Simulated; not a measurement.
# CdMn3Cl, r2SCANh: a self-consistent calculation at fixed positions

Program: an electronic-structure code (development build), plane waves with its own PAW datasets. The cell is a known structure type with other elements put in, at an estimated volume. It was generated, and needn't be a real material.

## Input

Lengths are in Å, energies in eV and positions fractional. Keys for the starting density, mixing and convergence are left out.

```yaml
crystal:
  lattice:
    - [4.546022, 0.0, 0.0]
    - [0.0, 4.546022, 0.0]
    - [0.0, 0.0, 4.546022]
  atoms:
    - { symbol: Cd, position: [0.0, 0.0, 0.0], spin: 0.0 }
    - { symbol: Mn, position: [0.0, 0.5, 0.5], spin: 4.5 }
    - { symbol: Mn, position: [0.5, 0.0, 0.5], spin: -4.5 }
    - { symbol: Mn, position: [0.5, 0.5, 0.0], spin: 4.5 }
    - { symbol: Cl, position: [0.5, 0.5, 0.5], spin: 0.0 }
kpoints:
  mp_grid: { grid: [2, 2, 2], shift: [0, 0, 0] }
magnetization:
  spin_polarized: true
scf:
  occupations: { method: fermi_dirac }
hamiltonian:
  pseudopotentials: { kind: paw }
  xc: r2scanh
basis:
  ecutwfc: 500
```

## Result

The hybrid ran on the mesh above. Its free energy and density were then corrected to a 4×4×4 mesh, by adding the change that an r2SCAN run showed between the two meshes.

- Free energy: -21059.7601 eV per cell, -4211.9520 eV per atom (its zero depends on the PAW datasets)
- Valence electrons: 72
- k-points at the start of the run: 6
- Spin: collinear
- Total spin moment of the cell: about 3.8 μB

Electrons near each atom are the smooth valence density's integral over a sphere (radii in Å: Cd 1.40, Mn 1.40, Cl 1.28). The spheres may overlap, only waves up to 11 Å⁻¹ are summed, and the values aren't ionic charges. The spin moments are the program's own, from other spheres that don't overlap.

| Atom | Electrons | Spin moment, μB |
|---|---|---|
| Cd 1 | 18.71 | -0.05 |
| Mn 2 | 14.18 | 3.80 |
| Mn 3 | 14.14 | -3.82 |
| Mn 4 | 14.18 | 3.80 |
| Cl 5 | 6.77 | 0.01 |

Long-wave Fourier components of the smooth valence density, as its integral over the cell times exp(-iG·r), in electrons:

| h k l | d, Å | Re | Im |
|---|---|---|---|
| 0 0 1 | 4.546 | -0.83 | 0.00 |
| 0 1 0 | 4.546 | -0.93 | 0.00 |
| 1 0 0 | 4.546 | -0.83 | 0.00 |
| 0 1 1 | 3.215 | 7.03 | 0.00 |
| 0 1 -1 | 3.215 | 7.03 | 0.00 |
| 1 0 1 | 3.215 | 7.00 | 0.00 |
| 1 0 -1 | 3.215 | 7.00 | 0.00 |
| 1 1 0 | 3.215 | 7.03 | 0.00 |
| 1 -1 0 | 3.215 | 7.03 | 0.00 |
| 1 1 1 | 2.625 | 37.7 | 0.00 |
| 1 1 -1 | 2.625 | 37.7 | 0.00 |
| 1 -1 1 | 2.625 | 37.7 | 0.00 |
| 1 -1 -1 | 2.625 | 37.7 | 0.00 |
| 0 0 2 | 2.273 | 38.2 | 0.00 |

This state isn't known to be the ground state.
